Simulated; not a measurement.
# Pb4Cl4F4, r2SCAN: a self-consistent calculation at fixed positions

Program: an electronic-structure code (development build), plane waves with its own PAW datasets. The cell is a slab in vacuum. It was generated, and needn't be a real material.

## Input

Lengths are in Å, energies in eV and positions fractional. Keys for the starting density, mixing and convergence are left out.

```yaml
crystal:
  lattice:
    - [5.829726, 0.0, 0.0]
    - [-0.161547, 7.184738, 0.0]
    - [0.0, 0.0, 16.352202]
  atoms:
    - { symbol: Pb, position: [0.11127, 0.206228, 0.135051] }
    - { symbol: Pb, position: [0.64449, 0.241399, 0.309336] }
    - { symbol: Pb, position: [0.647336, 0.786183, 0.140552] }
    - { symbol: Pb, position: [0.117609, 0.791969, 0.322347] }
    - { symbol: Cl, position: [0.158658, 0.660938, 0.144322] }
    - { symbol: Cl, position: [0.707754, 0.682966, 0.314226] }
    - { symbol: Cl, position: [0.626684, 0.388056, 0.139449] }
    - { symbol: Cl, position: [0.112221, 0.330568, 0.320315] }
    - { symbol: F, position: [0.392219, 0.991399, 0.040075] }
    - { symbol: F, position: [0.893578, 0.015259, 0.230543] }
    - { symbol: F, position: [0.859229, 0.995127, 0.041917] }
    - { symbol: F, position: [0.345724, 0.991958, 0.248655] }
kpoints:
  mp_grid: { grid: [3, 3, 1], shift: [0.5, 0.5, 0.0] }
magnetization:
  spin_polarized: false
scf:
  occupations: { method: fermi_dirac }
  lower_state_search: "off"
hamiltonian:
  pseudopotentials: { kind: paw }
  xc: r2scan
basis:
  ecutwfc: 500
```

## Result

- Free energy: -55264.1562 eV per cell, -4605.3464 eV per atom (its zero depends on the PAW datasets)
- Energy extrapolated to zero smearing: -55264.1517 eV per cell
- Valence electrons: 112
- k-points at the start of the run: 5
- Spin: not polarised

Electrons near each atom are the smooth valence density's integral over a sphere (radii in Å: Pb 1.40, Cl 1.28, F 0.96). The spheres may overlap, only waves up to 11 Å⁻¹ are summed, and the values aren't ionic charges.

| Atom | Electrons |
|---|---|
| Pb 1 | 11.66 |
| Pb 2 | 11.68 |
| Pb 3 | 11.71 |
| Pb 4 | 11.80 |
| Cl 5 | 6.17 |
| Cl 6 | 6.27 |
| Cl 7 | 6.17 |
| Cl 8 | 6.21 |
| F 9 | 6.61 |
| F 10 | 6.71 |
| F 11 | 6.63 |
| F 12 | 6.70 |

Long-wave Fourier components of the smooth valence density, as its integral over the cell times exp(-iG·r), in electrons:

| h k l | d, Å | Re | Im |
|---|---|---|---|
| 0 0 1 | 16.352 | 24.5 | -85.9 |
| 0 0 2 | 8.176 | -33.5 | -17.8 |
| 0 1 0 | 7.185 | 23.5 | 1.61 |
| 0 1 1 | 6.578 | 14.7 | -13.0 |
| 0 1 -1 | 6.578 | 12.9 | 13.8 |
| 1 0 0 | 5.828 | 5.76 | 3.64 |
| 1 0 1 | 5.490 | 0.68 | -3.96 |
| 1 0 -1 | 5.490 | -4.92 | 6.86 |
| 0 0 3 | 5.451 | 9.67 | -2.39 |
| 0 1 2 | 5.397 | 1.16 | -6.96 |
| 0 1 -2 | 5.397 | 0.36 | 8.18 |
| 1 0 2 | 4.746 | -2.35 | 1.03 |
| 1 0 -2 | 4.746 | -4.91 | -3.48 |
| 1 -1 0 | 4.577 | 2.88 | -1.94 |

This state isn't known to be the ground state.
